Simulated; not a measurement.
# Dy4Te4, PBE: a self-consistent calculation at fixed positions

Program: an electronic-structure code (development build), plane waves with its own PAW datasets. The cell is strained, with displaced atoms. It was generated, and needn't be a real material.

## Input

Lengths are in Å, energies in eV and positions fractional. Keys for the starting density, mixing and convergence are left out.

```yaml
crystal:
  lattice:
    - [-2.961188, 6.244625, 3.16385]
    - [2.884223, -3.010571, 6.027252]
    - [2.974417, 3.123295, 0.011265]
  atoms:
    - { symbol: Dy, position: [0.997341, 0.007968, 0.997553] }
    - { symbol: Dy, position: [0.00553, 0.50192, 0.503294] }
    - { symbol: Dy, position: [0.506464, 0.756576, 0.754859] }
    - { symbol: Dy, position: [0.494211, 0.266556, 0.277522] }
    - { symbol: Te, position: [0.264694, 0.385253, 0.878596] }
    - { symbol: Te, position: [0.247923, 0.878757, 0.389848] }
    - { symbol: Te, position: [0.740574, 0.117045, 0.635951] }
    - { symbol: Te, position: [0.749108, 0.632993, 0.131285] }
kpoints:
  mp_grid: { grid: [3, 3, 5], shift: [0.0, 0.5, 0.5] }
magnetization:
  spin_polarized: false
scf:
  occupations: { method: fermi_dirac }
  lower_state_search: "off"
hamiltonian:
  pseudopotentials: { kind: paw }
  xc: pbe
basis:
  ecutwfc: 420
```

## Result

- Free energy: -70339.3785 eV per cell, -8792.4223 eV per atom (its zero depends on the PAW datasets)
- Energy extrapolated to zero smearing: -70337.8354 eV per cell
- Valence electrons: 144
- k-points at the start of the run: 23
- Spin: not polarised

Electrons near each atom are the smooth valence density's integral over a sphere (radii in Å: Dy 1.40, Te 1.40). The spheres may overlap, only waves up to 11 Å⁻¹ are summed, and the values aren't ionic charges.

| Atom | Electrons |
|---|---|
| Dy 1 | 17.97 |
| Dy 2 | 17.95 |
| Dy 3 | 18.01 |
| Dy 4 | 18.00 |
| Te 5 | 14.37 |
| Te 6 | 14.32 |
| Te 7 | 14.33 |
| Te 8 | 14.34 |

Long-wave Fourier components of the smooth valence density, as its integral over the cell times exp(-iG·r), in electrons:

| h k l | d, Å | Re | Im |
|---|---|---|---|
| 0 1 0 | 7.245 | -0.52 | 0.86 |
| 1 0 0 | 7.102 | -2.07 | -0.21 |
| 1 -1 0 | 5.497 | 3.38 | 1.53 |
| 1 1 0 | 4.732 | -0.22 | 2.77 |
| 1 0 1 | 4.173 | 0.90 | 0.77 |
| 0 0 1 | 4.074 | -2.46 | 1.63 |
| 1 -1 1 | 3.714 | 0.65 | 1.46 |
| 0 2 0 | 3.623 | 2.20 | 2.38 |
| 0 1 1 | 3.592 | -0.49 | 4.04 |
| 2 0 0 | 3.551 | 13.5 | -0.33 |
| 1 1 1 | 3.525 | 13.1 | -2.65 |
| 0 1 -1 | 3.512 | 13.4 | -1.44 |
| 1 -2 0 | 3.441 | 12.9 | 3.72 |
| 2 -1 0 | 3.395 | -4.27 | 0.47 |

This state isn't known to be the ground state.
